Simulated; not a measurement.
# Al2Ag2Te4, PBE: a self-consistent calculation at fixed positions

Program: an electronic-structure code (development build), plane waves with its own PAW datasets. The cell is strained, with displaced atoms. It was generated, and needn't be a real material.

## Input

Lengths are in Å, energies in eV and positions fractional. Keys for the starting density, mixing and convergence are left out.

```yaml
crystal:
  lattice:
    - [0.00759, 6.238492, -0.015432]
    - [6.43139, 0.00759, -0.045558]
    - [3.262291, 3.137539, -6.104415]
  atoms:
    - { symbol: Al, position: [0.498151, 0.520969, 0.001937] }
    - { symbol: Al, position: [0.287761, 0.755692, 0.495443] }
    - { symbol: Ag, position: [0.985421, 0.986263, 0.02081] }
    - { symbol: Ag, position: [0.748855, 0.273577, 0.491546] }
    - { symbol: Te, position: [0.359301, 0.386032, 0.772751] }
    - { symbol: Te, position: [0.648368, 0.13704, 0.23851] }
    - { symbol: Te, position: [0.854719, 0.855114, 0.763654] }
    - { symbol: Te, position: [0.137395, 0.622371, 0.248658] }
kpoints:
  mp_grid: { grid: [3, 3, 3], shift: [0.0, 0.0, 0.0] }
magnetization:
  spin_polarized: false
scf:
  occupations: { method: gaussian, width: 0.0234 }
  lower_state_search: "off"
hamiltonian:
  pseudopotentials: { kind: paw }
  xc: pbe
basis:
  ecutwfc: 420
```

## Result

- Free energy: -44178.1507 eV per cell, -5522.2688 eV per atom (its zero depends on the PAW datasets)
- Energy extrapolated to zero smearing: -44178.1507 eV per cell
- Valence electrons: 108
- k-points at the start of the run: 14
- Spin: not polarised

Electrons near each atom are the smooth valence density's integral over a sphere (radii in Å: Al 1.40, Ag 1.40, Te 1.40). The spheres may overlap, only waves up to 11 Å⁻¹ are summed, and the values aren't ionic charges.

| Atom | Electrons |
|---|---|
| Al 1 | 2.14 |
| Al 2 | 1.90 |
| Ag 3 | 18.16 |
| Ag 4 | 18.10 |
| Te 5 | 14.21 |
| Te 6 | 14.23 |
| Te 7 | 14.21 |
| Te 8 | 14.24 |

Long-wave Fourier components of the smooth valence density, as the integral over the cell of the density times exp(-iG·r), in electrons:

| h k l | d, Å | Re | Im |
|---|---|---|---|
| 0 0 1 | 6.073 | 4.14 | -3.31 |
| 0 1 1 | 5.717 | 13.7 | 12.5 |
| 0 1 0 | 5.651 | 9.68 | -12.1 |
| 1 0 1 | 5.560 | 15.5 | -16.4 |
| 1 0 0 | 5.538 | 14.7 | 17.3 |
| 1 1 1 | 4.483 | 0.17 | -0.89 |
| 1 -1 0 | 4.473 | 0.14 | 2.25 |
| 1 1 2 | 3.630 | 26.9 | -45.1 |
| 1 -1 -1 | 3.612 | 31.5 | -39.4 |
| 1 -1 1 | 3.591 | 31.1 | 44.3 |
| 1 1 0 | 3.584 | 29.5 | 42.8 |
| 0 1 2 | 3.448 | 13.9 | -18.4 |
| 0 1 -1 | 3.405 | 17.4 | 15.8 |
| 1 0 2 | 3.404 | 12.5 | 9.94 |

This state isn't known to be the ground state.
